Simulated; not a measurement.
# NH3, a composed functional: a self-consistent calculation at fixed positions

Program: an electronic-structure code (development build), plane waves with its own PAW datasets. The system is an isolated atom, molecule or cluster in a periodic box.

## Input

Lengths are in Å, energies in eV and positions fractional. Keys for the starting density, mixing and convergence are left out.

```yaml
crystal:
  lattice:
    - [12.189216, 0.0, 0.0]
    - [0.0, 13.034342, 0.0]
    - [0.0, 0.0, 13.183588]
  atoms:
    - { symbol: "N", position: [0.475493933, 0.489773128, 0.504469712] }
    - { symbol: H, position: [0.494465967, 0.444663674, 0.439629791] }
    - { symbol: H, position: [0.524506067, 0.469268603, 0.560370209] }
    - { symbol: H, position: [0.509474019, 0.555336326, 0.488274802] }
kpoints:
  mp_grid: { grid: [1, 1, 1], shift: [0.0, 0.0, 0.0] }
magnetization:
  spin_polarized: false
scf:
  occupations: { method: fixed }
  lower_state_search: "off"
hamiltonian:
  pseudopotentials: { kind: paw }
  xc: { exchange: r2scan, correlation: pbe }
basis:
  ecutwfc: 500
```

## Result

- Free energy: -433.8567 eV per cell, -108.4642 eV per atom (its zero depends on the PAW datasets)
- Valence electrons: 8
- k-points at the start of the run: 1
- Spin: not polarised

Electrons near each atom are the smooth valence density's integral over a sphere (radii in Å: N 1.02, H 0.66). The spheres may overlap, only waves up to 11 Å⁻¹ are summed, and the values aren't ionic charges.

| Atom | Electrons |
|---|---|
| N 1 | 5.50 |
| H 2 | 0.89 |
| H 3 | 1.04 |
| H 4 | 1.07 |

Long-wave Fourier components of the smooth valence density, as its integral over the cell times exp(-iG·r), in electrons:

| h k l | d, Å | Re | Im |
|---|---|---|---|
| 0 0 1 | 13.184 | -7.71 | 0.10 |
| 0 1 0 | 13.034 | -7.70 | -0.50 |
| 1 0 0 | 12.189 | -7.68 | -0.74 |
| 0 1 1 | 9.269 | 7.41 | 0.35 |
| 0 1 -1 | 9.269 | 7.44 | 0.58 |
| 1 0 1 | 8.950 | 7.39 | 0.63 |
| 1 0 -1 | 8.950 | 7.40 | 0.82 |
| 1 1 0 | 8.903 | 7.34 | 1.20 |
| 1 -1 0 | 8.903 | 7.44 | 0.24 |
| 1 1 1 | 7.378 | -7.06 | -1.04 |
| 1 1 -1 | 7.378 | -7.09 | -1.26 |
| 1 -1 1 | 7.378 | -7.18 | -0.17 |
| 1 -1 -1 | 7.378 | -7.17 | -0.35 |
| 0 0 2 | 6.592 | 6.91 | -0.19 |

This state isn't known to be the ground state.
